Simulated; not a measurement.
# Mn6Bi6Mo2Rh6, a composed functional: a self-consistent calculation at fixed positions

Program: an electronic-structure code (development build), plane waves with its own PAW datasets. The cell is a stack of two films. It was generated, and needn't be a real material.

## Input

Lengths are in Å, energies in eV and positions fractional. Keys for the starting density, mixing and convergence are left out.

```yaml
crystal:
  lattice:
    - [4.483402, -0.013262, -0.02072]
    - [0.017748, -5.915721, 0.005375]
    - [-0.080463, -0.015598, 17.417035]
  atoms:
    - { symbol: Mn, position: [0.469901, 0.953285, 0.108411] }
    - { symbol: Mn, position: [0.874586, 0.932739, 0.363126] }
    - { symbol: Mn, position: [0.425909, 0.889693, 0.574401] }
    - { symbol: Mn, position: [0.332562, 0.450024, 0.125744] }
    - { symbol: Mn, position: [0.947465, 0.393595, 0.344686] }
    - { symbol: Mn, position: [0.418734, 0.409328, 0.593244] }
    - { symbol: Bi, position: [0.858796, 0.154927, 0.043112] }
    - { symbol: Bi, position: [0.370486, 0.14539, 0.280703] }
    - { symbol: Bi, position: [0.881344, 0.201984, 0.514497] }
    - { symbol: Bi, position: [0.920291, 0.721306, 0.201781] }
    - { symbol: Bi, position: [0.301442, 0.654061, 0.418284] }
    - { symbol: Bi, position: [0.956442, 0.733984, 0.661844] }
    - { symbol: Mo, position: [0.200673, 0.129245, 0.81742] }
    - { symbol: Mo, position: [0.649922, 0.575242, 0.900401] }
    - { symbol: Rh, position: [0.235156, 0.858693, 0.957523] }
    - { symbol: Rh, position: [0.629448, 0.344292, 0.761786] }
    - { symbol: Rh, position: [0.197642, 0.592178, 0.813305] }
    - { symbol: Rh, position: [0.6764, 0.870656, 0.756996] }
    - { symbol: Rh, position: [0.192162, 0.351947, 0.953798] }
    - { symbol: Rh, position: [0.693748, 0.098215, 0.899797] }
kpoints:
  mp_grid: { grid: [4, 3, 1], shift: [0.0, 0.5, 0.5] }
magnetization:
  spin_polarized: false
scf:
  occupations: { method: fermi_dirac, width: 0.0104 }
  lower_state_search: "off"
hamiltonian:
  pseudopotentials: { kind: paw }
  xc: { exchange: r2scan, correlation: pbesol }
basis:
  ecutwfc: 500
```

## Result

- Free energy: -146466.0001 eV per cell, -7323.3000 eV per atom (its zero depends on the PAW datasets)
- Energy extrapolated to zero smearing: -146465.9963 eV per cell
- Valence electrons: 310
- k-points at the start of the run: 7
- Spin: not polarised

Electrons near each atom are the smooth valence density's integral over a sphere (radii in Å: Mn 1.40, Bi 1.40, Mo 1.40, Rh 1.40). The spheres may overlap, only waves up to 11 Å⁻¹ are summed, and the values aren't ionic charges.

| Atom | Electrons |
|---|---|
| Mn 1 | 14.23 |
| Mn 2 | 14.12 |
| Mn 3 | 14.02 |
| Mn 4 | 13.91 |
| Mn 5 | 14.21 |
| Mn 6 | 13.95 |
| Bi 7 | 13.10 |
| Bi 8 | 12.82 |
| Bi 9 | 12.80 |
| Bi 10 | 12.80 |
| Bi 11 | 12.87 |
| Bi 12 | 13.10 |
| Mo 13 | 12.44 |
| Mo 14 | 12.38 |
| Rh 15 | 16.11 |
| Rh 16 | 16.19 |
| Rh 17 | 16.27 |
| Rh 18 | 16.47 |
| Rh 19 | 16.37 |
| Rh 20 | 16.37 |

Long-wave Fourier components of the smooth valence density, as its integral over the cell times exp(-iG·r), in electrons:

| h k l | d, Å | Re | Im |
|---|---|---|---|
| 0 0 1 | 17.416 | 30.0 | 34.3 |
| 0 0 2 | 8.708 | -3.79 | 31.1 |
| 0 1 0 | 5.916 | 8.38 | -4.48 |
| 0 0 3 | 5.806 | -3.99 | 5.33 |
| 0 1 1 | 5.604 | 2.88 | -18.6 |
| 0 1 -1 | 5.598 | 11.0 | -5.10 |
| 0 1 2 | 4.898 | 22.2 | -16.3 |
| 0 1 -2 | 4.889 | -2.08 | -12.8 |
| 1 0 0 | 4.483 | -8.45 | -12.1 |
| 0 0 4 | 4.354 | -24.4 | -22.1 |
| 1 0 -1 | 4.351 | 0.65 | 8.72 |
| 1 0 1 | 4.332 | -15.8 | -32.6 |
| 0 1 3 | 4.147 | 17.1 | 0.74 |
| 0 1 -3 | 4.140 | 0.88 | -2.23 |

This state isn't known to be the ground state.
